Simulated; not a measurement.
# SbGaO4, r2SCAN: a self-consistent calculation at fixed positions

Program: an electronic-structure code (development build), plane waves with its own PAW datasets. The cell is a known structure type with other elements put in, at an estimated volume. It was generated, and needn't be a real material.

## Input

Lengths are in Å, energies in eV and positions fractional. Keys for the starting density, mixing and convergence are left out.

```yaml
crystal:
  lattice:
    - [0.0, 4.882006, 0.0]
    - [4.882006, 0.0, 0.0]
    - [2.441003, 2.441003, -3.741519]
  atoms:
    - { symbol: Sb, position: [0.0, 0.0, 0.0] }
    - { symbol: Ga, position: [0.75, 0.25, 0.5] }
    - { symbol: O, position: [0.391, 0.269, 0.738] }
    - { symbol: O, position: [0.731, 0.129, 0.262] }
    - { symbol: O, position: [0.871, 0.993, 0.738] }
    - { symbol: O, position: [0.007, 0.609, 0.262] }
kpoints:
  mp_grid: { grid: [5, 5, 5], shift: [0.0, 0.0, 0.5] }
magnetization:
  spin_polarized: false
scf:
  occupations: { method: cold, width: 0.1656 }
  lower_state_search: "off"
hamiltonian:
  pseudopotentials: { kind: paw }
  xc: r2scan
basis:
  ecutwfc: 500
```

## Result

- Free energy: -12558.1931 eV per cell, -2093.0322 eV per atom (its zero depends on the PAW datasets)
- Energy extrapolated to zero smearing: -12558.1931 eV per cell
- Valence electrons: 52
- k-points at the start of the run: 21
- Spin: not polarised

Electrons near each atom are the smooth valence density's integral over a sphere (radii in Å: Sb 1.40, Ga 1.40, O 0.95). The spheres may overlap, only waves up to 11 Å⁻¹ are summed, and the values aren't ionic charges.

| Atom | Electrons |
|---|---|
| Sb 1 | 15.46 |
| Ga 2 | 16.32 |
| O 3 | 6.09 |
| O 4 | 6.09 |
| O 5 | 6.09 |
| O 6 | 6.09 |

Long-wave Fourier components of the smooth valence density, as the integral over the cell of the density times exp(-iG·r), in electrons:

| h k l | d, Å | Re | Im |
|---|---|---|---|
| 0 1 0 | 4.089 | 14.7 | -15.7 |
| 0 1 1 | 4.089 | 14.7 | 15.7 |
| 1 0 0 | 4.089 | 14.7 | 15.7 |
| 1 0 1 | 4.089 | 14.7 | -15.7 |
| 0 0 1 | 3.741 | -1.34 | 0.00 |
| 1 1 1 | 3.452 | -0.78 | 0.00 |
| 1 -1 0 | 3.452 | -0.78 | 0.00 |
| 1 1 0 | 2.537 | 15.9 | 12.4 |
| 1 1 2 | 2.537 | 15.9 | -12.4 |
| 1 -1 1 | 2.537 | 15.9 | 12.4 |
| 1 -1 -1 | 2.537 | 15.9 | -12.4 |
| 0 2 1 | 2.441 | 6.43 | 0.00 |
| 2 0 1 | 2.441 | 6.43 | 0.00 |
| 0 1 2 | 2.221 | 3.43 | -4.35 |

This state isn't known to be the ground state.
